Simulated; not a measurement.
# Mo4N2, r2SCAN: a self-consistent calculation at fixed positions

Program: an electronic-structure code (development build), plane waves with its own PAW datasets. The cell is a slab in vacuum. It was generated, and needn't be a real material.

## Input

Lengths are in Å, energies in eV and positions fractional. Keys for the starting density, mixing and convergence are left out.

```yaml
crystal:
  lattice:
    - [4.10594, 0.0, 0.0]
    - [2.080728, 4.650022, 0.0]
    - [0.0, 0.0, 20.04088108]
  atoms:
    - { symbol: Mo, position: [0.213656, 0.623383, 0.48381971] }
    - { symbol: Mo, position: [0.482413, 0.043274, 0.43078173] }
    - { symbol: Mo, position: [0.861692, 0.280312, 0.52757018] }
    - { symbol: Mo, position: [0.58526, 0.883995, 0.57509701] }
    - { symbol: "N", position: [0.963897, 0.070196, 0.42413305] }
    - { symbol: "N", position: [0.086939, 0.861691, 0.57586695] }
kpoints:
  mp_grid: { grid: [5, 4, 1], shift: [0.5, 0.0, 0.0] }
magnetization:
  spin_polarized: false
scf:
  occupations: { method: fermi_dirac }
  lower_state_search: "off"
hamiltonian:
  pseudopotentials: { kind: paw }
  xc: r2scan
efield:
  axis: 3
  dipole_correction: true
  amplitude: -0.165
basis:
  ecutwfc: 500
```

## Result

- Free energy: -20634.4737 eV per cell, -3439.0790 eV per atom (its zero depends on the PAW datasets)
- Energy extrapolated to zero smearing: -20634.3716 eV per cell
- Valence electrons: 66
- k-points at the start of the run: 11
- Spin: not polarised

Electrons near each atom are the smooth valence density's integral over a sphere (radii in Å: Mo 1.40, N 1.02). The spheres may overlap, only waves up to 11 Å⁻¹ are summed, and the values aren't ionic charges.

| Atom | Electrons |
|---|---|
| Mo 1 | 12.51 |
| Mo 2 | 12.58 |
| Mo 3 | 12.55 |
| Mo 4 | 12.63 |
| N 5 | 4.81 |
| N 6 | 4.94 |

Long-wave Fourier components of the smooth valence density, as its integral over the cell times exp(-iG·r), in electrons:

| h k l | d, Å | Re | Im |
|---|---|---|---|
| 0 0 1 | 20.041 | -60.9 | 1.46 |
| 0 0 2 | 10.020 | 47.1 | -2.45 |
| 0 0 3 | 6.680 | -28.8 | 2.72 |
| 0 0 4 | 5.010 | 10.7 | -2.34 |
| 0 1 0 | 4.650 | 14.9 | 2.58 |
| 0 1 1 | 4.530 | -16.5 | -2.83 |
| 0 1 -1 | 4.530 | -8.20 | -1.24 |
| 0 1 2 | 4.218 | 12.3 | 2.00 |
| 0 1 -2 | 4.218 | -1.23 | -0.82 |
| 0 0 5 | 4.008 | 3.25 | 1.58 |
| 0 1 3 | 3.817 | -3.31 | -0.47 |
| 0 1 -3 | 3.817 | 10.3 | 2.92 |
| 1 1 0 | 3.764 | 0.00 | 0.85 |
| 1 0 0 | 3.748 | -1.88 | 0.60 |

This state isn't known to be the ground state.
